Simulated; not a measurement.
# La2F2O2, a composed functional: a self-consistent calculation at fixed positions

Program: an electronic-structure code (development build), plane waves with its own PAW datasets. The cell is disordered. It was generated, and needn't be a real material.

## Input

Lengths are in Å, energies in eV and positions fractional. Keys for the starting density, mixing and convergence are left out.

```yaml
crystal:
  lattice:
    - [5.089907, -0.385191, -0.439525]
    - [0.471469, 4.356356, 0.558613]
    - [-0.300915, -0.092733, 4.666817]
  atoms:
    - { symbol: La, position: [0.336815, 0.87043, 0.017802] }
    - { symbol: La, position: [0.992742, 0.418803, 0.486755] }
    - { symbol: F, position: [0.503138, 0.675059, 0.558734] }
    - { symbol: F, position: [0.819527, 0.971798, 0.937575] }
    - { symbol: O, position: [0.619768, 0.310266, 0.8117] }
    - { symbol: O, position: [0.502719, 0.07753, 0.525694] }
kpoints:
  mp_grid: { grid: [4, 4, 4], shift: [0.0, 0.0, 0.5] }
magnetization:
  spin_polarized: false
scf:
  occupations: { method: fermi_dirac }
  lower_state_search: "off"
hamiltonian:
  pseudopotentials: { kind: paw }
  xc: { exchange: rpbe, correlation: lyp }
basis:
  ecutwfc: 420
```

## Result

- Free energy: -15267.6152 eV per cell, -2544.6025 eV per atom (its zero depends on the PAW datasets)
- Energy extrapolated to zero smearing: -15267.5334 eV per cell
- Valence electrons: 48
- k-points at the start of the run: 32
- Spin: not polarised

Electrons near each atom are the smooth valence density's integral over a sphere (radii in Å: La 1.40, F 0.96, O 0.95). The spheres may overlap, only waves up to 11 Å⁻¹ are summed, and the values aren't ionic charges.

| Atom | Electrons |
|---|---|
| La 1 | 8.19 |
| La 2 | 8.15 |
| F 3 | 6.70 |
| F 4 | 6.69 |
| O 5 | 5.48 |
| O 6 | 5.49 |

Long-wave Fourier components of the smooth valence density, as its integral over the cell times exp(-iG·r), in electrons:

| h k l | d, Å | Re | Im |
|---|---|---|---|
| 1 0 0 | 5.064 | -9.63 | 3.82 |
| 0 0 1 | 4.601 | -3.16 | 9.22 |
| 0 1 0 | 4.392 | 4.83 | 0.79 |
| 1 0 -1 | 3.694 | 9.09 | 6.66 |
| 1 1 0 | 3.379 | 1.21 | -2.38 |
| 0 1 1 | 3.356 | 12.4 | 2.61 |
| 1 -1 0 | 3.260 | -8.38 | 4.25 |
| 1 0 1 | 3.175 | -1.27 | -3.22 |
| 0 1 -1 | 3.024 | 6.90 | 1.57 |
| 1 -1 -1 | 2.910 | 2.71 | -3.17 |
| 1 1 -1 | 2.751 | 10.5 | 1.90 |
| 1 1 1 | 2.697 | 5.16 | 10.5 |
| 2 0 0 | 2.532 | 7.40 | 2.53 |
| 1 -1 1 | 2.465 | 3.57 | -1.16 |

This state isn't known to be the ground state.
